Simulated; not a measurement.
# Br4Cl4, PBE: a self-consistent calculation at fixed positions

Program: an electronic-structure code (development build), plane waves with its own PAW datasets. The cell is a known structure type with other elements put in, at an estimated volume. It was generated, and needn't be a real material.

## Input

Lengths are in Å, energies in eV and positions fractional. Keys for the starting density, mixing and convergence are left out.

```yaml
crystal:
  lattice:
    - [-13.867047, 0.0, 0.0]
    - [0.0, -3.488863, 2.695799]
    - [0.0, 3.488863, 2.695799]
  atoms:
    - { symbol: Br, position: [0.83814, 0.94333, 0.05667] }
    - { symbol: Br, position: [0.16186, 0.05667, 0.94333] }
    - { symbol: Br, position: [0.66186, 0.44333, 0.55667] }
    - { symbol: Br, position: [0.33814, 0.55667, 0.44333] }
    - { symbol: Cl, position: [0.9532, 0.1903, 0.4087] }
    - { symbol: Cl, position: [0.0468, 0.4087, 0.1903] }
    - { symbol: Cl, position: [0.5468, 0.6903, 0.9087] }
    - { symbol: Cl, position: [0.4532, 0.9087, 0.6903] }
kpoints:
  mp_grid: { grid: [2, 4, 4], shift: [0.5, 0.0, 0.0] }
magnetization:
  spin_polarized: false
scf:
  occupations: { method: gaussian, width: 0.0266 }
  lower_state_search: "off"
hamiltonian:
  pseudopotentials: { kind: paw }
  xc: pbe
basis:
  ecutwfc: 420
```

## Result

- Free energy: -15444.4579 eV per cell, -1930.5572 eV per atom (its zero depends on the PAW datasets)
- Energy extrapolated to zero smearing: -15444.4540 eV per cell
- Valence electrons: 56
- k-points at the start of the run: 7
- Spin: not polarised

Electrons near each atom are the smooth valence density's integral over a sphere (radii in Å: Br 1.40, Cl 1.28). The spheres may overlap, only waves up to 11 Å⁻¹ are summed, and the values aren't ionic charges.

| Atom | Electrons |
|---|---|
| Br 1 | 5.97 |
| Br 2 | 5.97 |
| Br 3 | 5.97 |
| Br 4 | 5.97 |
| Cl 5 | 6.30 |
| Cl 6 | 6.30 |
| Cl 7 | 6.30 |
| Cl 8 | 6.30 |

Long-wave Fourier components of the smooth valence density, as its integral over the cell times exp(-iG·r), in electrons:

| h k l | d, Å | Re | Im |
|---|---|---|---|
| 2 0 0 | 6.934 | 9.47 | 0.00 |
| 1 0 1 | 4.078 | 4.26 | -13.1 |
| 1 0 -1 | 4.078 | 4.26 | 13.1 |
| 1 1 0 | 4.078 | 4.26 | -13.1 |
| 1 -1 0 | 4.078 | 4.26 | 13.1 |
| 2 0 1 | 3.634 | 2.83 | -5.42 |
| 2 0 -1 | 3.634 | -2.83 | -5.42 |
| 2 1 0 | 3.634 | -2.83 | 5.42 |
| 2 -1 0 | 3.634 | 2.83 | 5.42 |
| 0 1 -1 | 3.489 | 13.8 | 0.00 |
| 4 0 0 | 3.467 | -2.28 | 0.00 |
| 1 1 -1 | 3.383 | -12.0 | 0.00 |
| 1 -1 1 | 3.383 | 12.0 | 0.00 |
| 3 0 1 | 3.135 | -13.4 | -6.65 |

This state isn't known to be the ground state.
